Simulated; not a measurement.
# Tm4Mg4, PBE: a self-consistent calculation at fixed positions

Program: an electronic-structure code (development build), plane waves with its own PAW datasets. The cell is strained, with displaced atoms. It was generated, and needn't be a real material.

## Input

Lengths are in Å, energies in eV and positions fractional. Keys for the starting density, mixing and convergence are left out.

```yaml
crystal:
  lattice:
    - [7.480996, 3.735095, 0.00956]
    - [-0.01364, 7.49747, 0.03804]
    - [-0.00473, 0.01902, 3.743957]
  atoms:
    - { symbol: Tm, position: [0.263252, 0.161258, 0.482542] }
    - { symbol: Tm, position: [0.27791, 0.639233, 0.496437] }
    - { symbol: Tm, position: [0.742405, 0.404855, 0.576258] }
    - { symbol: Tm, position: [0.730784, 0.866994, 0.487821] }
    - { symbol: Mg, position: [0.9591, 0.073263, 0.970692] }
    - { symbol: Mg, position: [0.998865, 0.448501, 0.965706] }
    - { symbol: Mg, position: [0.483338, 0.228261, 0.968509] }
    - { symbol: Mg, position: [0.472376, 0.793195, 0.957382] }
kpoints:
  mp_grid: { grid: [3, 3, 5], shift: [0.5, 0.0, 0.5] }
magnetization:
  spin_polarized: false
scf:
  occupations: { method: fermi_dirac }
  lower_state_search: "off"
hamiltonian:
  pseudopotentials: { kind: paw }
  xc: pbe
basis:
  ecutwfc: 420
```

## Result

- Free energy: -59339.6630 eV per cell, -7417.4579 eV per atom (its zero depends on the PAW datasets)
- Energy extrapolated to zero smearing: -59338.9255 eV per cell
- Valence electrons: 132
- k-points at the start of the run: 23
- Spin: not polarised

Electrons near each atom are the smooth valence density's integral over a sphere (radii in Å: Tm 1.40, Mg 1.40). The spheres may overlap, only waves up to 11 Å⁻¹ are summed, and the values aren't ionic charges.

| Atom | Electrons |
|---|---|
| Tm 1 | 20.97 |
| Tm 2 | 20.85 |
| Tm 3 | 20.94 |
| Tm 4 | 20.84 |
| Mg 5 | 8.93 |
| Mg 6 | 9.06 |
| Mg 7 | 9.08 |
| Mg 8 | 9.11 |

Long-wave Fourier components of the smooth valence density, as its integral over the cell times exp(-iG·r), in electrons:

| h k l | d, Å | Re | Im |
|---|---|---|---|
| 1 0 0 | 7.488 | -9.23 | 0.08 |
| 0 1 0 | 6.714 | -2.40 | -5.23 |
| 1 1 0 | 6.694 | -7.80 | -8.90 |
| 1 -1 0 | 4.162 | -0.03 | 8.39 |
| 2 1 0 | 4.148 | 7.26 | -6.54 |
| 1 2 0 | 3.749 | -38.6 | 17.0 |
| 2 0 0 | 3.744 | -38.9 | 11.4 |
| 0 0 1 | 3.744 | -37.8 | 11.2 |
| 0 2 0 | 3.357 | -9.02 | 1.11 |
| 1 0 -1 | 3.352 | 15.5 | 2.01 |
| 2 2 0 | 3.347 | 17.9 | -4.19 |
| 1 0 1 | 3.345 | -1.45 | 1.08 |
| 0 1 1 | 3.284 | 10.2 | -16.0 |
| 1 1 1 | 3.279 | 10.3 | 3.80 |

This state isn't known to be the ground state.
